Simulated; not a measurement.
# Y4F4Br4, a composed functional: a self-consistent calculation at fixed positions

Program: an electronic-structure code (development build), plane waves with its own PAW datasets. The cell is a known structure type with other elements put in, at an estimated volume. It was generated, and needn't be a real material.

## Input

Lengths are in Å, energies in eV and positions fractional. Keys for the starting density, mixing and convergence are left out.

```yaml
crystal:
  lattice:
    - [4.32593, 0.0, 0.0]
    - [-2.162965, 3.746366, 0.0]
    - [0.0, 0.0, 17.800026]
  atoms:
    - { symbol: "Y", position: [0.3333, 0.6667, 0.25] }
    - { symbol: "Y", position: [0.6666, 0.3333, 0.75] }
    - { symbol: F, position: [0.3333, 0.6667, 0.75] }
    - { symbol: F, position: [0.6666, 0.3333, 0.25] }
    - { symbol: Br, position: [0.3333, 0.6667, 0.08523] }
    - { symbol: Br, position: [0.6666, 0.3333, 0.58523] }
    - { symbol: Br, position: [0.3333, 0.6667, 0.41477] }
    - { symbol: Br, position: [0.6667, 0.3334, 0.91477] }
    - { symbol: F, position: [0.0, 0.0, 0.25] }
    - { symbol: F, position: [0.0, 0.0, 0.75] }
    - { symbol: "Y", position: [0.0, 0.0, 0.0] }
    - { symbol: "Y", position: [0.0, 0.0, 0.5] }
kpoints:
  mp_grid: { grid: [5, 5, 1], shift: [0.0, 0.0, 0.0] }
magnetization:
  spin_polarized: false
scf:
  occupations: { method: gaussian, width: 0.0111 }
  lower_state_search: "off"
hamiltonian:
  pseudopotentials: { kind: paw }
  xc: { exchange: rpbe, correlation: none }
basis:
  ecutwfc: 420
```

## Result

- Free energy: -29403.5143 eV per cell, -2450.2929 eV per atom (its zero depends on the PAW datasets)
- Energy extrapolated to zero smearing: -29403.5131 eV per cell
- Valence electrons: 100
- k-points at the start of the run: 13
- Spin: not polarised

Electrons near each atom are the smooth valence density's integral over a sphere (radii in Å: Y 1.40, F 0.96, Br 1.40). The spheres may overlap, only waves up to 11 Å⁻¹ are summed, and the values aren't ionic charges.

| Atom | Electrons |
|---|---|
| Y 1 | 8.61 |
| Y 2 | 8.61 |
| F 3 | 6.70 |
| F 4 | 6.70 |
| Br 5 | 6.20 |
| Br 6 | 6.20 |
| Br 7 | 6.20 |
| Br 8 | 6.20 |
| F 9 | 6.70 |
| F 10 | 6.70 |
| Y 11 | 8.95 |
| Y 12 | 8.95 |

Long-wave Fourier components of the smooth valence density, as its integral over the cell times exp(-iG·r), in electrons:

| h k l | d, Å | Re | Im |
|---|---|---|---|
| 0 0 2 | 8.900 | -15.0 | 0.00 |
| 0 0 4 | 4.450 | 44.6 | 0.00 |
| 0 1 0 | 3.746 | 4.86 | 0.00 |
| 1 0 0 | 3.746 | 4.85 | -0.01 |
| 1 -1 0 | 3.746 | 4.85 | -0.01 |
| 0 1 1 | 3.666 | 7.29 | 0.00 |
| 0 1 -1 | 3.666 | -7.30 | 0.00 |
| 1 0 1 | 3.666 | -7.29 | 0.00 |
| 1 0 -1 | 3.666 | 7.30 | 0.00 |
| 1 -1 1 | 3.666 | 7.29 | 0.00 |
| 1 -1 -1 | 3.666 | -7.29 | 0.00 |
| 0 1 2 | 3.453 | 8.82 | 0.00 |
| 0 1 -2 | 3.453 | 8.82 | 0.00 |
| 1 0 2 | 3.453 | 8.83 | 0.00 |

This state isn't known to be the ground state.
